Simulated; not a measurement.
# MgS2O2H4, r2SCAN: a self-consistent calculation at fixed positions

Program: an electronic-structure code (development build), plane waves with its own PAW datasets. The cell is a known structure type with other elements put in, at an estimated volume. It was generated, and needn't be a real material.

## Input

Lengths are in Å, energies in eV and positions fractional. Keys for the starting density, mixing and convergence are left out.

```yaml
crystal:
  lattice:
    - [3.542752, 4.099408, 0.0]
    - [3.542752, -4.099408, 0.0]
    - [0.544938, 0.0, -3.456228]
  atoms:
    - { symbol: Mg, position: [0.0, 0.0, 0.0] }
    - { symbol: S, position: [0.2441, 0.2441, 0.4297] }
    - { symbol: S, position: [0.7559, 0.7559, 0.5703] }
    - { symbol: O, position: [0.2363, 0.7637, 0.0] }
    - { symbol: O, position: [0.7637, 0.2363, 0.0] }
    - { symbol: H, position: [0.390414, 0.770499, 0.852232] }
    - { symbol: H, position: [0.229501, 0.609586, 0.147768] }
    - { symbol: H, position: [0.609586, 0.229501, 0.147768] }
    - { symbol: H, position: [0.770499, 0.390414, 0.852232] }
kpoints:
  mp_grid: { grid: [4, 4, 5], shift: [0.0, 0.0, 0.5] }
magnetization:
  spin_polarized: false
scf:
  occupations: { method: fermi_dirac, width: 0.0142 }
  lower_state_search: "off"
hamiltonian:
  pseudopotentials: { kind: paw }
  xc: r2scan
basis:
  ecutwfc: 500
```

## Result

- Free energy: -4939.6308 eV per cell, -548.8479 eV per atom (its zero depends on the PAW datasets)
- Energy extrapolated to zero smearing: -4939.6274 eV per cell
- Valence electrons: 38
- k-points at the start of the run: 27
- Spin: not polarised

Electrons near each atom are the smooth valence density's integral over a sphere (radii in Å: Mg 1.40, S 1.32, O 0.95, H 0.66). The spheres may overlap, only waves up to 11 Å⁻¹ are summed, and the values aren't ionic charges.

| Atom | Electrons |
|---|---|
| Mg 1 | 9.74 |
| S 2 | 5.17 |
| S 3 | 5.17 |
| O 4 | 6.14 |
| O 5 | 6.14 |
| H 6 | 1.16 |
| H 7 | 1.16 |
| H 8 | 1.16 |
| H 9 | 1.16 |

Long-wave Fourier components of the smooth valence density, as its integral over the cell times exp(-iG·r), in electrons:

| h k l | d, Å | Re | Im |
|---|---|---|---|
| 0 1 0 | 5.323 | 8.93 | 0.00 |
| 1 0 0 | 5.323 | 8.93 | 0.00 |
| 1 -1 0 | 4.099 | 3.45 | 0.00 |
| 1 1 0 | 3.499 | 12.1 | 0.00 |
| 0 0 1 | 3.456 | 12.8 | 0.00 |
| 0 1 1 | 3.070 | 4.72 | 0.00 |
| 1 0 1 | 3.070 | 4.72 | 0.00 |
| 0 1 -1 | 2.754 | 9.18 | 0.00 |
| 1 0 -1 | 2.754 | 9.18 | 0.00 |
| 1 1 1 | 2.676 | 20.4 | 0.00 |
| 0 2 0 | 2.662 | -6.29 | 0.00 |
| 2 0 0 | 2.662 | -6.29 | 0.00 |
| 1 -1 1 | 2.642 | -5.93 | 0.00 |
| 1 -1 -1 | 2.642 | -5.93 | 0.00 |

This state isn't known to be the ground state.
